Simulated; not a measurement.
# Sc8Pt12Si8, PBE: a self-consistent calculation at fixed positions

Program: an electronic-structure code (development build), plane waves with its own PAW datasets. The cell is a slab in vacuum. It was generated, and needn't be a real material.

## Input

Lengths are in Å, energies in eV and positions fractional. Keys for the starting density, mixing and convergence are left out.

```yaml
crystal:
  lattice:
    - [4.068612, 0.0, 0.0]
    - [0.056359, 8.78043, 0.0]
    - [0.0, 0.0, 29.2578294]
  atoms:
    - { symbol: Sc, position: [0.956246, 0.180999, 0.47960204] }
    - { symbol: Sc, position: [0.946875, 0.181606, 0.69762012] }
    - { symbol: Sc, position: [0.012664, 0.83118, 0.3155096] }
    - { symbol: Sc, position: [0.982481, 0.837416, 0.53020465] }
    - { symbol: Sc, position: [0.951433, 0.321372, 0.37483931] }
    - { symbol: Sc, position: [0.026659, 0.331893, 0.59639038] }
    - { symbol: Sc, position: [0.962336, 0.660744, 0.42018575] }
    - { symbol: Sc, position: [0.928947, 0.672668, 0.64367072] }
    - { symbol: Pt, position: [0.463843, 0.410214, 0.43721853] }
    - { symbol: Pt, position: [0.46477, 0.424747, 0.66114177] }
    - { symbol: Pt, position: [0.450181, 0.597297, 0.35029464] }
    - { symbol: Pt, position: [0.483568, 0.608424, 0.57960202] }
    - { symbol: Pt, position: [0.491998, 0.083792, 0.33065982] }
    - { symbol: Pt, position: [0.515363, 0.095028, 0.54939584] }
    - { symbol: Pt, position: [0.4398, 0.897198, 0.46282287] }
    - { symbol: Pt, position: [0.542122, 0.922172, 0.68558148] }
    - { symbol: Pt, position: [0.00265, 0.002083, 0.39144762] }
    - { symbol: Pt, position: [0.000896, 0.997869, 0.61806791] }
    - { symbol: Pt, position: [0.935341, 0.525328, 0.29052053] }
    - { symbol: Pt, position: [0.965394, 0.494713, 0.49479975] }
    - { symbol: Si, position: [0.527567, 0.126419, 0.41266236] }
    - { symbol: Si, position: [0.463678, 0.169951, 0.63309246] }
    - { symbol: Si, position: [0.530628, 0.86112, 0.37916762] }
    - { symbol: Si, position: [0.508735, 0.84477, 0.59609079] }
    - { symbol: Si, position: [0.495832, 0.336374, 0.30097772] }
    - { symbol: Si, position: [0.50088, 0.336219, 0.52007616] }
    - { symbol: Si, position: [0.477322, 0.686171, 0.4894501] }
    - { symbol: Si, position: [0.485525, 0.647831, 0.70947947] }
kpoints:
  mp_grid: { grid: [5, 2, 1], shift: [0.0, 0.5, 0.0] }
magnetization:
  spin_polarized: false
scf:
  occupations: { method: fermi_dirac }
  lower_state_search: "off"
hamiltonian:
  pseudopotentials: { kind: paw }
  xc: pbe
efield:
  axis: 3
  dipole_correction: true
basis:
  ecutwfc: 420
```

## Result

- Free energy: -172467.4555 eV per cell, -6159.5520 eV per atom (its zero depends on the PAW datasets)
- Energy extrapolated to zero smearing: -172467.1882 eV per cell
- Valence electrons: 336
- k-points at the start of the run: 5
- Spin: not polarised

Electrons near each atom are the smooth valence density's integral over a sphere (radii in Å: Sc 1.40, Pt 1.40, Si 1.40). The spheres may overlap, only waves up to 11 Å⁻¹ are summed, and the values aren't ionic charges.

| Atom | Electrons |
|---|---|
| Sc 1 | 9.66 |
| Sc 2 | 9.42 |
| Sc 3 | 9.52 |
| Sc 4 | 9.63 |
| Sc 5 | 9.56 |
| Sc 6 | 9.59 |
| Sc 7 | 9.63 |
| Sc 8 | 9.62 |
| Pt 9 | 17.09 |
| Pt 10 | 17.08 |
| Pt 11 | 16.99 |
| Pt 12 | 17.16 |
| Pt 13 | 17.16 |
| Pt 14 | 17.14 |
| Pt 15 | 17.41 |
| Pt 16 | 16.90 |
| Pt 17 | 17.47 |
| Pt 18 | 17.17 |
| Pt 19 | 16.90 |
| Pt 20 | 17.16 |
| Si 21 | 4.08 |
| Si 22 | 3.84 |
| Si 23 | 4.13 |
| Si 24 | 4.12 |
| Si 25 | 3.29 |
| Si 26 | 3.81 |
| Si 27 | 4.32 |
| Si 28 | 3.20 |

Long-wave Fourier components of the smooth valence density, as its integral over the cell times exp(-iG·r), in electrons:

| h k l | d, Å | Re | Im |
|---|---|---|---|
| 0 0 1 | 29.258 | -237 | -9.04 |
| 0 0 2 | 14.629 | 40.2 | 7.04 |
| 0 0 3 | 9.753 | 71.9 | -0.17 |
| 0 1 0 | 8.780 | 1.26 | 4.64 |
| 0 1 1 | 8.410 | 1.13 | 13.3 |
| 0 1 -1 | 8.410 | -7.30 | -17.3 |
| 0 1 2 | 7.529 | 0.54 | -9.42 |
| 0 1 -2 | 7.529 | 4.23 | 4.61 |
| 0 0 4 | 7.314 | -44.6 | 1.24 |
| 0 1 3 | 6.525 | 1.13 | -6.29 |
| 0 1 -3 | 6.525 | 10.9 | 12.6 |
| 0 0 5 | 5.852 | -24.7 | -9.40 |
| 0 1 4 | 5.620 | -5.34 | 3.94 |
| 0 1 -4 | 5.620 | -19.5 | -4.33 |

This state isn't known to be the ground state.
